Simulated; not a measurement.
# PtK2Br6, a composed functional: a self-consistent calculation at fixed positions

Program: an electronic-structure code (development build), plane waves with its own PAW datasets. The cell is strained, with displaced atoms. It was generated, and needn't be a real material.

## Input

Lengths are in Å, energies in eV and positions fractional. Keys for the starting density, mixing and convergence are left out.

```yaml
crystal:
  lattice:
    - [-0.016589, 5.097661, 5.065444]
    - [5.13813, -0.018185, 5.067039]
    - [5.191434, 5.15256, -0.071489]
  atoms:
    - { symbol: Pt, position: [0.968184, 0.033447, 0.018592] }
    - { symbol: K, position: [0.220136, 0.263445, 0.262381] }
    - { symbol: K, position: [0.75613, 0.719961, 0.74516] }
    - { symbol: Br, position: [0.748316, 0.243545, 0.24342] }
    - { symbol: Br, position: [0.220527, 0.791926, 0.233724] }
    - { symbol: Br, position: [0.241317, 0.743919, 0.748029] }
    - { symbol: Br, position: [0.757121, 0.241668, 0.772708] }
    - { symbol: Br, position: [0.232022, 0.27026, 0.742236] }
    - { symbol: Br, position: [0.730261, 0.784396, 0.233138] }
kpoints:
  mp_grid: { grid: [3, 3, 3], shift: [0.0, 0.0, 0.0] }
magnetization:
  spin_polarized: false
scf:
  occupations: { method: fermi_dirac }
  lower_state_search: "off"
hamiltonian:
  pseudopotentials: { kind: paw }
  xc: { exchange: slater, correlation: pbe }
basis:
  ecutwfc: 420
```

## Result

- Free energy: -31038.0472 eV per cell, -3448.6719 eV per atom (its zero depends on the PAW datasets)
- Energy extrapolated to zero smearing: -31038.0408 eV per cell
- Valence electrons: 78
- k-points at the start of the run: 14
- Spin: not polarised

Electrons near each atom are the smooth valence density's integral over a sphere (radii in Å: Pt 1.40, K 1.40, Br 1.40). The spheres may overlap, only waves up to 11 Å⁻¹ are summed, and the values aren't ionic charges.

| Atom | Electrons |
|---|---|
| Pt 1 | 17.19 |
| K 2 | 7.78 |
| K 3 | 7.78 |
| Br 4 | 6.22 |
| Br 5 | 6.09 |
| Br 6 | 5.92 |
| Br 7 | 6.13 |
| Br 8 | 5.98 |
| Br 9 | 6.01 |

Long-wave Fourier components of the smooth valence density, as its integral over the cell times exp(-iG·r), in electrons:

| h k l | d, Å | Re | Im |
|---|---|---|---|
| 0 0 1 | 6.000 | 16.5 | -1.68 |
| 0 1 0 | 5.918 | 15.4 | -3.52 |
| 1 0 0 | 5.915 | 18.4 | 3.19 |
| 1 1 1 | 5.889 | 17.5 | -1.81 |
| 0 1 1 | 5.173 | 10.4 | -8.18 |
| 1 0 1 | 5.134 | 11.1 | 2.63 |
| 1 1 0 | 5.101 | 11.1 | -1.00 |
| 1 0 -1 | 3.657 | 15.5 | 5.39 |
| 1 1 2 | 3.656 | 16.0 | -1.75 |
| 0 1 -1 | 3.644 | 16.8 | 2.33 |
| 1 -1 0 | 3.631 | 15.0 | 6.11 |
| 1 2 1 | 3.608 | 15.2 | -3.49 |
| 2 1 1 | 3.593 | 16.2 | 2.73 |
| 0 1 2 | 3.135 | 13.0 | -4.84 |

This state isn't known to be the ground state.
